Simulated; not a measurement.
# Hg4Se4Au4Cl4, a composed functional: a self-consistent calculation at fixed positions

Program: an electronic-structure code (development build), plane waves with its own PAW datasets. The cell is a known structure type with other elements put in, at an estimated volume. It was generated, and needn't be a real material.

## Input

Lengths are in Å, energies in eV and positions fractional. Keys for the starting density, mixing and convergence are left out.

```yaml
crystal:
  lattice:
    - [7.023371, 0.0, 0.0]
    - [0.0, 12.901161, 0.0]
    - [0.0, 0.0, 4.30096]
  atoms:
    - { symbol: Hg, position: [0.10824, 0.2606, 0.0] }
    - { symbol: Hg, position: [0.89176, 0.7394, 0.0] }
    - { symbol: Hg, position: [0.60824, 0.2394, 0.0] }
    - { symbol: Hg, position: [0.39176, 0.7606, 0.0] }
    - { symbol: Se, position: [0.3394, 0.1118, 0.0] }
    - { symbol: Se, position: [0.6606, 0.8882, 0.0] }
    - { symbol: Se, position: [0.8394, 0.3882, 0.0] }
    - { symbol: Se, position: [0.1606, 0.6118, 0.0] }
    - { symbol: Au, position: [0.2445, 0.0461, 0.5] }
    - { symbol: Au, position: [0.7555, 0.9539, 0.5] }
    - { symbol: Au, position: [0.7445, 0.4539, 0.5] }
    - { symbol: Au, position: [0.2555, 0.5461, 0.5] }
    - { symbol: Cl, position: [0.3545, 0.3767, 0.5] }
    - { symbol: Cl, position: [0.6455, 0.6233, 0.5] }
    - { symbol: Cl, position: [0.8545, 0.1233, 0.5] }
    - { symbol: Cl, position: [0.1455, 0.8767, 0.5] }
kpoints:
  mp_grid: { grid: [3, 2, 4], shift: [0.0, 0.5, 0.5] }
magnetization:
  spin_polarized: false
scf:
  occupations: { method: gaussian, width: 0.0297 }
  lower_state_search: "off"
hamiltonian:
  pseudopotentials: { kind: paw }
  xc: { exchange: r2scan, correlation: pbesol }
basis:
  ecutwfc: 500
```

## Result

- Free energy: -134363.3753 eV per cell, -8397.7110 eV per atom (its zero depends on the PAW datasets)
- Energy extrapolated to zero smearing: -134363.3753 eV per cell
- Valence electrons: 248
- k-points at the start of the run: 4
- Spin: not polarised

Electrons near each atom are the smooth valence density's integral over a sphere (radii in Å: Hg 1.40, Se 1.40, Au 1.40, Cl 1.28). The spheres may overlap, only waves up to 11 Å⁻¹ are summed, and the values aren't ionic charges.

| Atom | Electrons |
|---|---|
| Hg 1 | 18.56 |
| Hg 2 | 18.56 |
| Hg 3 | 18.56 |
| Hg 4 | 18.56 |
| Se 5 | 15.36 |
| Se 6 | 15.36 |
| Se 7 | 15.36 |
| Se 8 | 15.36 |
| Au 9 | 18.04 |
| Au 10 | 18.04 |
| Au 11 | 18.04 |
| Au 12 | 18.04 |
| Cl 13 | 6.32 |
| Cl 14 | 6.32 |
| Cl 15 | 6.32 |
| Cl 16 | 6.32 |

Long-wave Fourier components of the smooth valence density, as its integral over the cell times exp(-iG·r), in electrons:

| h k l | d, Å | Re | Im |
|---|---|---|---|
| 0 2 0 | 6.451 | -3.65 | 0.00 |
| 1 1 0 | 6.168 | -14.4 | 0.00 |
| 1 -1 0 | 6.168 | -14.4 | 0.00 |
| 1 2 0 | 4.751 | -56.4 | 0.00 |
| 1 -2 0 | 4.751 | 56.4 | 0.00 |
| 0 0 1 | 4.301 | 34.7 | 0.00 |
| 1 3 0 | 3.667 | 15.8 | 0.00 |
| 1 -3 0 | 3.667 | 15.8 | 0.00 |
| 0 2 1 | 3.579 | -93.5 | 0.00 |
| 0 2 -1 | 3.579 | -93.5 | 0.00 |
| 1 1 1 | 3.528 | -31.3 | 0.00 |
| 1 1 -1 | 3.528 | -31.3 | 0.00 |
| 1 -1 1 | 3.528 | -31.3 | 0.00 |
| 1 -1 -1 | 3.528 | -31.3 | 0.00 |

This state isn't known to be the ground state.
